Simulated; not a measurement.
# Rb4Cl12V4, PBE: a self-consistent calculation at fixed positions

Program: an electronic-structure code (development build), plane waves with its own PAW datasets. The cell is strained, with displaced atoms. It was generated, and needn't be a real material.

## Input

Lengths are in Å, energies in eV and positions fractional. Keys for the starting density, mixing and convergence are left out.

```yaml
crystal:
  lattice:
    - [6.886219, -0.152668, -0.014998]
    - [-3.575324, 6.082579, 0.104491]
    - [-0.025461, 0.190129, 12.179176]
  atoms:
    - { symbol: Rb, position: [0.348371, 0.68577, 0.37705] }
    - { symbol: Rb, position: [0.277899, 0.655299, 0.894175] }
    - { symbol: Rb, position: [0.621262, 0.344427, 0.112869] }
    - { symbol: Rb, position: [0.629103, 0.3184, 0.623994] }
    - { symbol: Cl, position: [0.176615, 0.33652, 0.138956] }
    - { symbol: Cl, position: [0.133932, 0.323446, 0.631574] }
    - { symbol: Cl, position: [0.833101, 0.114213, 0.374781] }
    - { symbol: Cl, position: [0.809051, 0.153127, 0.88178] }
    - { symbol: Cl, position: [0.678217, 0.864843, 0.125346] }
    - { symbol: Cl, position: [0.665419, 0.825166, 0.630451] }
    - { symbol: Cl, position: [0.798213, 0.64199, 0.384607] }
    - { symbol: Cl, position: [0.876235, 0.674638, 0.865982] }
    - { symbol: Cl, position: [0.11316, 0.777443, 0.125208] }
    - { symbol: Cl, position: [0.182733, 0.852029, 0.618454] }
    - { symbol: Cl, position: [0.330356, 0.188665, 0.381187] }
    - { symbol: Cl, position: [0.342713, 0.193956, 0.868679] }
    - { symbol: V, position: [0.021303, 0.006928, 0.014435], spin: 2.0 }
    - { symbol: V, position: [0.023134, 0.034658, 0.518372], spin: -2.0 }
    - { symbol: V, position: [0.030065, 0.033692, 0.239387], spin: 2.0 }
    - { symbol: V, position: [0.004362, 0.014991, 0.768496], spin: -2.0 }
kpoints:
  mp_grid: { grid: [3, 3, 2], shift: [0.0, 0.0, 0.0] }
magnetization:
  spin_polarized: true
scf:
  occupations: { method: methfessel_paxton, width: 0.0261 }
hamiltonian:
  pseudopotentials: { kind: paw }
  xc: pbe
basis:
  ecutwfc: 420
```

## Result

- Free energy: -37701.3198 eV per cell, -1885.0660 eV per atom (its zero depends on the PAW datasets)
- Energy extrapolated to zero smearing: -37701.3198 eV per cell
- Valence electrons: 172
- k-points at the start of the run: 10
- Spin: collinear
- Total spin moment of the cell: about 0.0 μB

Electrons near each atom are the smooth valence density's integral over a sphere (radii in Å: Rb 1.40, Cl 1.28, V 1.40). The spheres may overlap, only waves up to 11 Å⁻¹ are summed, and the values aren't ionic charges. The spin moments are the program's own, from other spheres that don't overlap.

| Atom | Electrons | Spin moment, μB |
|---|---|---|
| Rb 1 | 7.45 | 0.00 |
| Rb 2 | 7.47 | 0.00 |
| Rb 3 | 7.46 | 0.00 |
| Rb 4 | 7.45 | 0.00 |
| Cl 5 | 6.37 | -0.04 |
| Cl 6 | 6.32 | 0.02 |
| Cl 7 | 6.31 | 0.00 |
| Cl 8 | 6.23 | -0.01 |
| Cl 9 | 6.27 | 0.01 |
| Cl 10 | 6.24 | 0.01 |
| Cl 11 | 6.20 | 0.00 |
| Cl 12 | 6.28 | -0.02 |
| Cl 13 | 6.27 | 0.01 |
| Cl 14 | 6.25 | 0.02 |
| Cl 15 | 6.27 | 0.00 |
| Cl 16 | 6.28 | -0.01 |
| V 17 | 11.99 | 2.13 |
| V 18 | 12.19 | 2.15 |
| V 19 | 12.23 | -1.99 |
| V 20 | 12.09 | -2.18 |

Long-wave Fourier components of the smooth valence density, as its integral over the cell times exp(-iG·r), in electrons:

| h k l | d, Å | Re | Im |
|---|---|---|---|
| 0 0 1 | 12.175 | 2.21 | 0.48 |
| 0 0 2 | 6.087 | 2.02 | -3.59 |
| 1 -1 0 | 6.086 | 45.7 | -0.36 |
| 0 1 0 | 6.000 | 42.3 | -6.18 |
| 1 0 0 | 5.859 | 42.3 | -6.32 |
| 1 -1 -1 | 5.485 | -3.98 | 0.59 |
| 0 1 1 | 5.450 | 0.09 | 2.91 |
| 1 -1 1 | 5.403 | 0.90 | -6.36 |
| 0 1 -1 | 5.315 | -1.37 | 0.34 |
| 1 0 1 | 5.306 | 3.95 | 1.35 |
| 1 0 -1 | 5.253 | 5.92 | -2.98 |
| 1 -1 -2 | 4.345 | 0.99 | 2.39 |
| 0 1 2 | 4.342 | -4.59 | -1.13 |
| 1 -1 2 | 4.264 | -5.92 | -7.03 |

This state isn't known to be the ground state.
